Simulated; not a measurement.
# Be2, a composed functional: a self-consistent calculation at fixed positions

Program: an electronic-structure code (development build), plane waves with its own PAW datasets. The cell matches entry 9012024 of the Crystallography Open Database, at 0.987 times its volume per atom.

## Input

Lengths are in Å, energies in eV and positions fractional. Keys for the starting density, mixing and convergence are left out.

```yaml
crystal:
  lattice:
    - [2.30899458, 0.0, 0.0]
    - [-1.15449729, 1.99965164, 0.0]
    - [0.0, 0.0, 3.60961501]
  atoms:
    - { symbol: Be, position: [0.33333, 0.66667, 0.25] }
    - { symbol: Be, position: [0.66666, 0.33333, 0.75] }
kpoints:
  mp_grid: { grid: [9, 9, 5], shift: [0.0, 0.0, 0.5] }
magnetization:
  spin_polarized: false
scf:
  occupations: { method: fermi_dirac }
  lower_state_search: "off"
hamiltonian:
  pseudopotentials: { kind: paw }
  xc: { exchange: pbe, correlation: pbe }
basis:
  ecutwfc: 420
```

## Result

- Free energy: -185.5332 eV per cell, -92.7666 eV per atom (its zero depends on the PAW datasets)
- Energy extrapolated to zero smearing: -185.5310 eV per cell
- Valence electrons: 4
- k-points at the start of the run: 36
- Spin: not polarised

Electrons near each atom are the smooth valence density's integral over a sphere (radii in Å: Be 1.31). The spheres may overlap, only waves up to 11 Å⁻¹ are summed, and the values aren't ionic charges.

| Atom | Electrons |
|---|---|
| Be 1 | 2.28 |
| Be 2 | 2.28 |

Long-wave Fourier components of the smooth valence density, as its integral over the cell times exp(-iG·r), in electrons:

| h k l | d, Å | Re | Im |
|---|---|---|---|
| 0 1 0 | 2.000 | -0.09 | 0.00 |
| 1 0 0 | 2.000 | -0.09 | 0.00 |
| 1 -1 0 | 2.000 | -0.09 | 0.00 |
| 0 0 2 | 1.805 | 0.06 | 0.00 |
| 0 1 1 | 1.749 | -0.08 | 0.00 |
| 0 1 -1 | 1.749 | 0.08 | 0.00 |
| 1 0 1 | 1.749 | 0.08 | 0.00 |
| 1 0 -1 | 1.749 | -0.08 | 0.00 |
| 1 -1 1 | 1.749 | -0.08 | 0.00 |
| 1 -1 -1 | 1.749 | 0.08 | 0.00 |
| 0 1 2 | 1.340 | -0.04 | 0.00 |
| 0 1 -2 | 1.340 | -0.04 | 0.00 |
| 1 0 2 | 1.340 | -0.04 | 0.00 |
| 1 0 -2 | 1.340 | -0.04 | 0.00 |

This state isn't known to be the ground state.
